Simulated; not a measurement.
# Si2Mg4O8, r2SCAN: a self-consistent calculation at fixed positions

Program: an electronic-structure code (development build), plane waves with its own PAW datasets. The cell matches entry 9000269 of the Crystallography Open Database, at 0.998 times its volume per atom.

## Input

Lengths are in Å, energies in eV and positions fractional. Keys for the starting density, mixing and convergence are left out.

```yaml
crystal:
  lattice:
    - [0.0, 4.057369, 4.057369]
    - [4.057369, 0.0, 4.057369]
    - [4.057369, 4.057369, 0.0]
  atoms:
    - { symbol: Si, position: [0.125, 0.125, 0.125] }
    - { symbol: Si, position: [0.875, 0.875, 0.875] }
    - { symbol: Mg, position: [0.5, 0.5, 0.5] }
    - { symbol: Mg, position: [0.0, 0.5, 0.5] }
    - { symbol: Mg, position: [0.5, 0.5, 0.0] }
    - { symbol: Mg, position: [0.5, 0.0, 0.5] }
    - { symbol: O, position: [0.2416, 0.2416, 0.2416] }
    - { symbol: O, position: [0.2248, 0.7584, 0.7584] }
    - { symbol: O, position: [0.2416, 0.2416, 0.7752] }
    - { symbol: O, position: [0.7584, 0.2248, 0.7584] }
    - { symbol: O, position: [0.7752, 0.2416, 0.2416] }
    - { symbol: O, position: [0.7584, 0.7584, 0.7584] }
    - { symbol: O, position: [0.2416, 0.7752, 0.2416] }
    - { symbol: O, position: [0.7584, 0.7584, 0.2248] }
kpoints:
  mp_grid: { grid: [4, 4, 4], shift: [0.0, 0.0, 0.0] }
magnetization:
  spin_polarized: false
scf:
  occupations: { method: fermi_dirac, width: 0.0292 }
  lower_state_search: "off"
hamiltonian:
  pseudopotentials: { kind: paw }
  xc: r2scan
basis:
  ecutwfc: 500
```

## Result

- Free energy: -13553.7645 eV per cell, -968.1260 eV per atom (its zero depends on the PAW datasets)
- Energy extrapolated to zero smearing: -13553.7645 eV per cell
- Valence electrons: 96
- k-points at the start of the run: 8
- Spin: not polarised

Electrons near each atom are the smooth valence density's integral over a sphere (radii in Å: Si 1.40, Mg 1.40, O 0.95). The spheres may overlap, only waves up to 11 Å⁻¹ are summed, and the values aren't ionic charges.

| Atom | Electrons |
|---|---|
| Si 1 | 7.02 |
| Si 2 | 7.02 |
| Mg 3 | 9.63 |
| Mg 4 | 9.63 |
| Mg 5 | 9.63 |
| Mg 6 | 9.63 |
| O 7 | 5.94 |
| O 8 | 5.94 |
| O 9 | 5.94 |
| O 10 | 5.94 |
| O 11 | 5.94 |
| O 12 | 5.94 |
| O 13 | 5.94 |
| O 14 | 5.94 |

Long-wave Fourier components of the smooth valence density, as its integral over the cell times exp(-iG·r), in electrons:

| h k l | d, Å | Re | Im |
|---|---|---|---|
| 0 0 1 | 4.685 | -10.1 | 0.00 |
| 0 1 0 | 4.685 | -10.1 | 0.00 |
| 1 0 0 | 4.685 | -10.1 | 0.00 |
| 1 1 1 | 4.685 | 10.1 | 0.00 |
| 0 1 -1 | 2.869 | 1.73 | 0.00 |
| 1 0 -1 | 2.869 | 1.73 | 0.00 |
| 1 1 2 | 2.869 | -1.73 | 0.00 |
| 1 2 1 | 2.869 | -1.73 | 0.00 |
| 1 -1 0 | 2.869 | 1.73 | 0.00 |
| 2 1 1 | 2.869 | -1.73 | 0.00 |
| 0 1 2 | 2.447 | -14.4 | 0.00 |
| 0 2 1 | 2.447 | -14.4 | 0.00 |
| 1 0 2 | 2.447 | -14.4 | 0.00 |
| 1 1 -1 | 2.447 | 14.4 | 0.00 |

This state isn't known to be the ground state.
